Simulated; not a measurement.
# Sn2Sb2, PBE: a self-consistent calculation at fixed positions

Program: an electronic-structure code (development build), plane waves with its own PAW datasets. The cell is a known structure type with other elements put in, at an estimated volume. It was generated, and needn't be a real material.

## Input

Lengths are in Å, energies in eV and positions fractional. Keys for the starting density, mixing and convergence are left out.

```yaml
crystal:
  lattice:
    - [5.169886, 0.0, 0.0]
    - [0.0, 5.169886, 0.0]
    - [0.0, 0.0, 4.586189]
  atoms:
    - { symbol: Sn, position: [0.0, 0.0, 0.0] }
    - { symbol: Sn, position: [0.5, 0.5, 0.0] }
    - { symbol: Sb, position: [0.0, 0.5, 0.5] }
    - { symbol: Sb, position: [0.5, 0.0, 0.5] }
kpoints:
  mp_grid: { grid: [4, 4, 4], shift: [0.5, 0.5, 0.0] }
magnetization:
  spin_polarized: false
scf:
  occupations: { method: fermi_dirac }
  lower_state_search: "off"
hamiltonian:
  pseudopotentials: { kind: paw }
  xc: pbe
basis:
  ecutwfc: 420
```

## Result

- Free energy: -25016.7346 eV per cell, -6254.1836 eV per atom (its zero depends on the PAW datasets)
- Energy extrapolated to zero smearing: -25016.6858 eV per cell
- Valence electrons: 58
- k-points at the start of the run: 9
- Spin: not polarised

Electrons near each atom are the smooth valence density's integral over a sphere (radii in Å: Sn 1.40, Sb 1.40). The spheres may overlap, only waves up to 11 Å⁻¹ are summed, and the values aren't ionic charges.

| Atom | Electrons |
|---|---|
| Sn 1 | 12.01 |
| Sn 2 | 12.01 |
| Sb 3 | 12.89 |
| Sb 4 | 12.89 |

Long-wave Fourier components of the smooth valence density, as its integral over the cell times exp(-iG·r), in electrons:

| h k l | d, Å | Re | Im |
|---|---|---|---|
| 0 0 1 | 4.586 | -1.78 | 0.00 |
| 1 1 0 | 3.656 | -1.64 | 0.00 |
| 1 -1 0 | 3.656 | -1.64 | 0.00 |
| 1 1 1 | 2.859 | 32.4 | 0.00 |
| 1 1 -1 | 2.859 | 32.4 | 0.00 |
| 1 -1 1 | 2.859 | 32.4 | 0.00 |
| 1 -1 -1 | 2.859 | 32.4 | 0.00 |
| 0 2 0 | 2.585 | 29.5 | 0.00 |
| 2 0 0 | 2.585 | 29.5 | 0.00 |
| 0 0 2 | 2.293 | 25.9 | 0.00 |
| 0 2 1 | 2.252 | -1.23 | 0.00 |
| 0 2 -1 | 2.252 | -1.23 | 0.00 |
| 2 0 1 | 2.252 | -1.23 | 0.00 |
| 2 0 -1 | 2.252 | -1.23 | 0.00 |

This state isn't known to be the ground state.
